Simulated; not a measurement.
# Ti4O6, PBE +U: a self-consistent calculation at fixed positions

Program: an electronic-structure code (development build), plane waves with its own PAW datasets. The cell is strained, with displaced atoms. It was generated, and needn't be a real material.

## Input

Lengths are in Å, energies in eV and positions fractional. Keys for the starting density, mixing and convergence are left out.

```yaml
crystal:
  lattice:
    - [5.43905013, 0.09887771, -0.06918172]
    - [3.05860856, 4.69645681, -0.15131199]
    - [2.95094546, 1.58969201, 4.22724616]
  symmetry: { detect: false, time_reversal: true }
  atoms:
    - { symbol: Ti, position: [0.10405403, 0.10123359, 0.09710431], spin: 1.0 }
    - { symbol: Ti, position: [0.40679481, 0.40051148, 0.39144918], spin: -1.0 }
    - { symbol: Ti, position: [0.90434192, 0.89265362, 0.90459132], spin: 1.0 }
    - { symbol: Ti, position: [0.5994865, 0.59816462, 0.60071618], spin: -1.0 }
    - { symbol: O, position: [0.70662554, 0.79799699, 0.25202278] }
    - { symbol: O, position: [0.24718779, 0.69866065, 0.80545082] }
    - { symbol: O, position: [0.78822336, 0.25491181, 0.70545514] }
    - { symbol: O, position: [0.29953995, 0.19505539, 0.75512838] }
    - { symbol: O, position: [0.75327548, 0.29743723, 0.19548453] }
    - { symbol: O, position: [0.19719046, 0.75109685, 0.29764983] }
kpoints:
  mp_grid: { grid: [4, 4, 4], shift: [0.0, 0.0, 0.0] }
magnetization:
  spin_polarized: true
scf:
  occupations: { method: fermi_dirac }
  lower_state_search: "off"
hamiltonian:
  pseudopotentials: { kind: paw }
  xc: pbe
  hubbard:
    projectors: all-electron-ortho-atomic
    sites:
      - { l: d, u_eff: 4.42, site: 0 }
      - { l: d, u_eff: 4.42, site: 1 }
      - { l: d, u_eff: 4.42, site: 2 }
      - { l: d, u_eff: 4.42, site: 3 }
    double_counting: amf
basis:
  ecutwfc: 420
```

## Result

- Free energy: -13391.7684 eV per cell, -1339.1768 eV per atom (its zero depends on the PAW datasets)
- Energy extrapolated to zero smearing: -13391.7679 eV per cell
- Valence electrons: 84
- k-points at the start of the run: 36
- Spin: collinear
- Total spin moment of the cell: about 0.0 μB

Electrons near each atom are the smooth valence density's integral over a sphere (radii in Å: Ti 1.40, O 0.95). The spheres may overlap, only waves up to 11 Å⁻¹ are summed, and the values aren't ionic charges. The spin moments are the program's own, from other spheres that don't overlap.

| Atom | Electrons | Spin moment, μB |
|---|---|---|
| Ti 1 | 15.44 | 0.16 |
| Ti 2 | 14.98 | -0.17 |
| Ti 3 | 15.27 | -0.16 |
| Ti 4 | 15.33 | 0.17 |
| O 5 | 6.30 | 0.00 |
| O 6 | 6.46 | 0.00 |
| O 7 | 6.23 | 0.00 |
| O 8 | 6.27 | 0.00 |
| O 9 | 6.46 | 0.00 |
| O 10 | 6.22 | 0.00 |

Long-wave Fourier components of the smooth valence density, as its integral over the cell times exp(-iG·r), in electrons:

| h k l | d, Å | Re | Im |
|---|---|---|---|
| 1 1 1 | 4.564 | 0.42 | 0.13 |
| 0 1 0 | 4.403 | -0.37 | 0.25 |
| 0 0 1 | 4.300 | 1.24 | -0.41 |
| 1 0 0 | 4.215 | -0.09 | 0.10 |
| 1 1 0 | 3.887 | 20.1 | 0.21 |
| 1 0 1 | 3.740 | 20.0 | -0.96 |
| 0 1 1 | 3.720 | 19.4 | -0.19 |
| 1 2 1 | 2.799 | -30.2 | -0.43 |
| 2 1 1 | 2.708 | -29.3 | 0.39 |
| 1 1 2 | 2.692 | -29.2 | -0.64 |
| 0 1 -1 | 2.682 | 17.8 | -0.12 |
| 1 0 -1 | 2.589 | 17.6 | -0.52 |
| 1 -1 0 | 2.586 | 17.3 | -1.59 |
| 2 2 1 | 2.395 | -0.47 | 0.22 |

This state isn't known to be the ground state.
